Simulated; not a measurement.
# In4Eu2, r2SCAN: a self-consistent calculation at fixed positions

Program: an electronic-structure code (development build), plane waves with its own PAW datasets. The cell is a slab in vacuum. It was generated, and needn't be a real material.

## Input

Lengths are in Å, energies in eV and positions fractional. Keys for the starting density, mixing and convergence are left out.

```yaml
crystal:
  lattice:
    - [7.842773, 0.0, 0.0]
    - [0.137514, -5.18736, 0.0]
    - [0.0, 0.0, 20.15474711]
  atoms:
    - { symbol: In, position: [0.454187, 0.262016, 0.57826313] }
    - { symbol: In, position: [0.94572, 0.274845, 0.42173687] }
    - { symbol: In, position: [0.049063, 0.265773, 0.57569484] }
    - { symbol: In, position: [0.531921, 0.228287, 0.4341371] }
    - { symbol: Eu, position: [0.255285, 0.763406, 0.49843499] }
    - { symbol: Eu, position: [0.72673, 0.760427, 0.50880857] }
kpoints:
  mp_grid: { grid: [3, 4, 1], shift: [0.0, 0.5, 0.0] }
magnetization:
  spin_polarized: false
scf:
  occupations: { method: gaussian, width: 0.1658 }
hamiltonian:
  pseudopotentials: { kind: paw }
  xc: r2scan
efield:
  axis: 3
  dipole_correction: true
  amplitude: 0.03
basis:
  ecutwfc: 500
```

## Result

- Free energy: -39990.8481 eV per cell, -6665.1413 eV per atom (its zero depends on the PAW datasets)
- Energy extrapolated to zero smearing: -39990.7403 eV per cell
- Valence electrons: 86
- k-points at the start of the run: 6
- Spin: not polarised

Electrons near each atom are the smooth valence density's integral over a sphere (radii in Å: In 1.40, Eu 1.40). The spheres may overlap, only waves up to 11 Å⁻¹ are summed, and the values aren't ionic charges.

| Atom | Electrons |
|---|---|
| In 1 | 11.38 |
| In 2 | 11.31 |
| In 3 | 11.34 |
| In 4 | 11.39 |
| Eu 5 | 14.62 |
| Eu 6 | 14.62 |

Long-wave Fourier components of the smooth valence density, as its integral over the cell times exp(-iG·r), in electrons:

| h k l | d, Å | Re | Im |
|---|---|---|---|
| 0 0 1 | 20.155 | -79.0 | 1.46 |
| 0 0 2 | 10.077 | 60.7 | -2.39 |
| 1 0 0 | 7.840 | -3.32 | -0.80 |
| 1 0 1 | 7.307 | 8.58 | -0.21 |
| 1 0 -1 | 7.307 | -1.59 | 1.57 |
| 0 0 3 | 6.718 | -36.8 | 2.50 |
| 1 0 2 | 6.188 | -12.4 | 0.79 |
| 1 0 -2 | 6.188 | 4.54 | -1.54 |
| 0 1 0 | 5.187 | -0.02 | -15.1 |
| 1 0 3 | 5.101 | 13.4 | -0.50 |
| 1 0 -3 | 5.101 | -4.85 | 0.57 |
| 0 0 4 | 5.039 | 14.2 | -1.90 |
| 0 1 1 | 5.024 | -0.21 | 9.87 |
| 0 1 -1 | 5.024 | -0.29 | 11.1 |

This state isn't known to be the ground state.
